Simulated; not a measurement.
# Se4C4Hg2N4, PBE: a self-consistent calculation at fixed positions

Program: an electronic-structure code (development build), plane waves with its own PAW datasets. The cell is a known structure type with other elements put in, at an estimated volume. It was generated, and needn't be a real material.

## Input

Lengths are in Å, energies in eV and positions fractional. Keys for the starting density, mixing and convergence are left out.

```yaml
crystal:
  lattice:
    - [4.933985, 3.342097, 0.0]
    - [4.933985, -3.342097, 0.0]
    - [0.348591, 0.0, -8.422595]
  atoms:
    - { symbol: Se, position: [0.23562, 0.35094, 0.8282] }
    - { symbol: Se, position: [0.64906, 0.76438, 0.6718] }
    - { symbol: Se, position: [0.76438, 0.64906, 0.1718] }
    - { symbol: Se, position: [0.35094, 0.23562, 0.3282] }
    - { symbol: C, position: [0.51676, 0.24676, 0.89751] }
    - { symbol: C, position: [0.75324, 0.48324, 0.60249] }
    - { symbol: C, position: [0.48324, 0.75324, 0.10249] }
    - { symbol: C, position: [0.24676, 0.51676, 0.39751] }
    - { symbol: Hg, position: [0.11187, 0.88813, 0.75] }
    - { symbol: Hg, position: [0.88813, 0.11187, 0.25] }
    - { symbol: "N", position: [0.7177, 0.1675, 0.94707] }
    - { symbol: "N", position: [0.8325, 0.2823, 0.55293] }
    - { symbol: "N", position: [0.2823, 0.8325, 0.05293] }
    - { symbol: "N", position: [0.1675, 0.7177, 0.44707] }
kpoints:
  mp_grid: { grid: [3, 3, 2], shift: [0.0, 0.0, 0.5] }
magnetization:
  spin_polarized: false
scf:
  occupations: { method: cold, width: 0.0145 }
  lower_state_search: "off"
hamiltonian:
  pseudopotentials: { kind: paw }
  xc: pbe
basis:
  ecutwfc: 420
```

## Result

- Free energy: -52034.2797 eV per cell, -3716.7343 eV per atom (its zero depends on the PAW datasets)
- Energy extrapolated to zero smearing: -52034.2797 eV per cell
- Valence electrons: 140
- k-points at the start of the run: 6
- Spin: not polarised

Electrons near each atom are the smooth valence density's integral over a sphere (radii in Å: Se 1.40, C 1.06, Hg 1.40, N 1.02). The spheres may overlap, only waves up to 11 Å⁻¹ are summed, and the values aren't ionic charges.

| Atom | Electrons |
|---|---|
| Se 1 | 15.41 |
| Se 2 | 15.41 |
| Se 3 | 15.41 |
| Se 4 | 15.41 |
| C 5 | 4.83 |
| C 6 | 4.83 |
| C 7 | 4.83 |
| C 8 | 4.83 |
| Hg 9 | 18.27 |
| Hg 10 | 18.27 |
| N 11 | 5.19 |
| N 12 | 5.19 |
| N 13 | 5.19 |
| N 14 | 5.19 |

Long-wave Fourier components of the smooth valence density, as its integral over the cell times exp(-iG·r), in electrons:

| h k l | d, Å | Re | Im |
|---|---|---|---|
| 0 1 0 | 5.533 | 8.15 | 0.00 |
| 1 0 0 | 5.533 | 8.15 | 0.00 |
| 1 1 0 | 4.930 | 0.57 | 0.00 |
| 0 1 1 | 4.674 | -14.1 | 0.00 |
| 1 0 1 | 4.674 | 14.1 | 0.00 |
| 0 1 -1 | 4.576 | 17.9 | 0.00 |
| 1 0 -1 | 4.576 | -17.9 | 0.00 |
| 0 0 2 | 4.211 | -42.9 | 0.00 |
| 0 1 2 | 3.389 | 24.8 | 0.00 |
| 1 0 2 | 3.389 | 24.8 | 0.00 |
| 1 -1 0 | 3.342 | 24.1 | 0.00 |
| 0 1 -2 | 3.314 | -51.7 | 0.00 |
| 1 0 -2 | 3.314 | -51.7 | 0.00 |
| 1 1 2 | 3.269 | -31.0 | 0.00 |

This state isn't known to be the ground state.
